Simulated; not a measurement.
# CdN4Br4, a composed functional: a self-consistent calculation at fixed positions

Program: an electronic-structure code (development build), plane waves with its own PAW datasets. The cell is a crystal's, with a point defect. It was generated, and needn't be a real material.

## Input

Lengths are in Å, energies in eV and positions fractional. Keys for the starting density, mixing and convergence are left out.

```yaml
crystal:
  lattice:
    - [4.124721, 4.283919, 0.033747]
    - [4.139846, -4.299044, -0.064334]
    - [0.029549, -0.094755, -8.282586]
  atoms:
    - { symbol: Cd, position: [0.014182, 0.978593, 0.013814] }
    - { symbol: "N", position: [0.228789, 0.758158, 0.013679] }
    - { symbol: "N", position: [0.248428, 0.741261, 0.5062] }
    - { symbol: "N", position: [0.758981, 0.24183, 0.01601] }
    - { symbol: "N", position: [0.749313, 0.239906, 0.503143] }
    - { symbol: Br, position: [0.227321, 0.236041, 0.25292] }
    - { symbol: Br, position: [0.217104, 0.219393, 0.766498] }
    - { symbol: Br, position: [0.758714, 0.761202, 0.252066] }
    - { symbol: Br, position: [0.770052, 0.779859, 0.761924] }
kpoints:
  mp_grid: { grid: [3, 3, 2], shift: [0.0, 0.0, 0.5] }
magnetization:
  spin_polarized: false
scf:
  occupations: { method: fermi_dirac }
  lower_state_search: "off"
hamiltonian:
  pseudopotentials: { kind: paw }
  xc: { exchange: r2scan, correlation: pbe }
basis:
  ecutwfc: 500
```

## Result

- Free energy: -20945.9027 eV per cell, -2327.3225 eV per atom (its zero depends on the PAW datasets)
- Energy extrapolated to zero smearing: -20945.4008 eV per cell
- Valence electrons: 68
- k-points at the start of the run: 9
- Spin: not polarised

Electrons near each atom are the smooth valence density's integral over a sphere (radii in Å: Cd 1.40, N 1.02, Br 1.40). The spheres may overlap, only waves up to 11 Å⁻¹ are summed, and the values aren't ionic charges.

| Atom | Electrons |
|---|---|
| Cd 1 | 19.00 |
| N 2 | 4.35 |
| N 3 | 3.96 |
| N 4 | 4.12 |
| N 5 | 3.95 |
| Br 6 | 5.83 |
| Br 7 | 5.85 |
| Br 8 | 5.84 |
| Br 9 | 5.84 |

Long-wave Fourier components of the smooth valence density, as its integral over the cell times exp(-iG·r), in electrons:

| h k l | d, Å | Re | Im |
|---|---|---|---|
| 0 0 1 | 8.281 | 19.5 | -2.26 |
| 0 1 0 | 5.963 | 20.9 | 2.41 |
| 1 0 0 | 5.942 | 21.3 | -1.44 |
| 0 1 1 | 4.888 | 17.0 | 1.76 |
| 1 0 -1 | 4.852 | 17.4 | -0.75 |
| 1 0 1 | 4.804 | 17.3 | -2.45 |
| 0 1 -1 | 4.791 | 16.8 | 2.55 |
| 1 -1 0 | 4.291 | 17.8 | -2.78 |
| 0 0 2 | 4.140 | 13.7 | -2.81 |
| 1 1 0 | 4.132 | 14.7 | 0.73 |
| 1 -1 -1 | 3.846 | 15.8 | -3.16 |
| 1 -1 1 | 3.775 | 14.9 | -4.81 |
| 1 1 1 | 3.708 | 14.6 | -0.95 |
| 1 1 -1 | 3.687 | 14.6 | 1.81 |

This state isn't known to be the ground state.
